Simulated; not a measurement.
# Tb3Mn3SiGa2, PBE: a self-consistent calculation at fixed positions

Program: an electronic-structure code (development build), plane waves with its own PAW datasets. The cell matches entry 1532926 of the Crystallography Open Database, at 0.989 times its volume per atom.

## Input

Lengths are in Å, energies in eV and positions fractional. Keys for the starting density, mixing and convergence are left out.

```yaml
crystal:
  lattice:
    - [6.963557, 0.0, 0.0]
    - [-3.481778, 6.030619, 0.0]
    - [0.0, 0.0, 4.257831]
  atoms:
    - { symbol: Tb, position: [0.564, 0.0, 0.5] }
    - { symbol: Tb, position: [0.436, 0.436, 0.5] }
    - { symbol: Tb, position: [1.0, 0.564, 0.5] }
    - { symbol: Mn, position: [0.244, 0.0, 0.0] }
    - { symbol: Mn, position: [0.756, 0.756, 0.0] }
    - { symbol: Mn, position: [0.0, 0.244, 0.0] }
    - { symbol: Si, position: [0.0, 0.0, 0.5] }
    - { symbol: Ga, position: [0.3333, 0.6667, 0.0] }
    - { symbol: Ga, position: [0.6667, 0.3333, 0.0] }
kpoints:
  mp_grid: { grid: [3, 3, 4], shift: [0.0, 0.0, 0.5] }
magnetization:
  spin_polarized: false
scf:
  occupations: { method: fermi_dirac }
  lower_state_search: "off"
hamiltonian:
  pseudopotentials: { kind: paw }
  xc: pbe
basis:
  ecutwfc: 420
```

## Result

- Free energy: -49714.1656 eV per cell, -5523.7962 eV per atom (its zero depends on the PAW datasets)
- Energy extrapolated to zero smearing: -49712.8898 eV per cell
- Valence electrons: 132
- k-points at the start of the run: 8
- Spin: not polarised

Electrons near each atom are the smooth valence density's integral over a sphere (radii in Å: Tb 1.40, Mn 1.40, Si 1.40, Ga 1.40). The spheres may overlap, only waves up to 11 Å⁻¹ are summed, and the values aren't ionic charges.

| Atom | Electrons |
|---|---|
| Tb 1 | 16.90 |
| Tb 2 | 16.90 |
| Tb 3 | 16.90 |
| Mn 4 | 14.25 |
| Mn 5 | 14.24 |
| Mn 6 | 14.25 |
| Si 7 | 3.18 |
| Ga 8 | 12.25 |
| Ga 9 | 12.25 |

Long-wave Fourier components of the smooth valence density, as its integral over the cell times exp(-iG·r), in electrons:

| h k l | d, Å | Re | Im |
|---|---|---|---|
| 0 1 0 | 6.031 | -7.98 | 0.00 |
| 1 0 0 | 6.031 | -7.98 | 0.00 |
| 1 -1 0 | 6.031 | -8.00 | 0.00 |
| 0 0 1 | 4.258 | 13.0 | 0.00 |
| 1 1 0 | 3.482 | -4.08 | -2.36 |
| 2 -1 0 | 3.482 | -4.08 | 2.36 |
| 1 -2 0 | 3.482 | -4.08 | -2.36 |
| 0 1 1 | 3.478 | 11.6 | 0.00 |
| 0 1 -1 | 3.478 | 11.6 | 0.00 |
| 1 0 1 | 3.478 | 11.6 | 0.00 |
| 1 0 -1 | 3.478 | 11.6 | 0.00 |
| 1 -1 1 | 3.478 | 11.6 | 0.00 |
| 1 -1 -1 | 3.478 | 11.6 | 0.00 |
| 0 2 0 | 3.015 | 9.46 | 0.00 |

This state isn't known to be the ground state.
